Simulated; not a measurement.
# PtRb2Cl6, PBE: a self-consistent calculation at fixed positions

Program: an electronic-structure code (development build), plane waves with its own PAW datasets. The cell is a known structure type with other elements put in, then strained and with its atoms displaced. It was generated, and needn't be a real material.

## Input

Lengths are in Å, energies in eV and positions fractional. Keys for the starting density, mixing and convergence are left out.

```yaml
crystal:
  lattice:
    - [0.03658, 4.883386, 4.970337]
    - [5.008088, 0.036674, 4.970244]
    - [5.006898, 4.882103, 0.037863]
  atoms:
    - { symbol: Pt, position: [0.021173, 0.990482, 0.010056] }
    - { symbol: Rb, position: [0.251783, 0.249936, 0.251086] }
    - { symbol: Rb, position: [0.742173, 0.740396, 0.762113] }
    - { symbol: Cl, position: [0.76752, 0.234051, 0.233565] }
    - { symbol: Cl, position: [0.221048, 0.760997, 0.230154] }
    - { symbol: Cl, position: [0.222752, 0.768169, 0.770613] }
    - { symbol: Cl, position: [0.758411, 0.229836, 0.775349] }
    - { symbol: Cl, position: [0.231788, 0.219891, 0.772833] }
    - { symbol: Cl, position: [0.787898, 0.764103, 0.230107] }
kpoints:
  mp_grid: { grid: [3, 3, 3], shift: [0.5, 0.0, 0.0] }
magnetization:
  spin_polarized: false
scf:
  occupations: { method: fermi_dirac }
  lower_state_search: "off"
hamiltonian:
  pseudopotentials: { kind: paw }
  xc: pbe
basis:
  ecutwfc: 420
```

## Result

- Free energy: -25544.6054 eV per cell, -2838.2895 eV per atom (its zero depends on the PAW datasets)
- Energy extrapolated to zero smearing: -25544.6054 eV per cell
- Valence electrons: 78
- k-points at the start of the run: 14
- Spin: not polarised

Electrons near each atom are the smooth valence density's integral over a sphere (radii in Å: Pt 1.40, Rb 1.40, Cl 1.28). The spheres may overlap, only waves up to 11 Å⁻¹ are summed, and the values aren't ionic charges.

| Atom | Electrons |
|---|---|
| Pt 1 | 17.60 |
| Rb 2 | 7.45 |
| Rb 3 | 7.45 |
| Cl 4 | 6.24 |
| Cl 5 | 6.56 |
| Cl 6 | 6.25 |
| Cl 7 | 6.22 |
| Cl 8 | 6.37 |
| Cl 9 | 6.29 |

Long-wave Fourier components of the smooth valence density, as its integral over the cell times exp(-iG·r), in electrons:

| h k l | d, Å | Re | Im |
|---|---|---|---|
| 1 1 1 | 5.740 | 20.4 | -1.88 |
| 1 0 0 | 5.684 | 19.7 | -1.92 |
| 0 1 0 | 5.683 | 18.8 | 0.95 |
| 0 0 1 | 5.682 | 20.3 | -1.00 |
| 0 1 1 | 4.989 | 12.8 | 0.88 |
| 1 1 0 | 4.951 | 13.0 | -0.32 |
| 1 0 1 | 4.864 | 12.4 | -3.63 |
| 1 2 1 | 3.528 | 14.0 | 0.05 |
| 1 0 -1 | 3.501 | 14.0 | 0.50 |
| 1 1 2 | 3.495 | 13.7 | -3.46 |
| 2 1 1 | 3.483 | 13.8 | -3.11 |
| 1 -1 0 | 3.470 | 13.5 | -3.96 |
| 0 1 -1 | 3.457 | 13.7 | 1.37 |
| 1 2 2 | 3.014 | 11.1 | -1.35 |

This state isn't known to be the ground state.
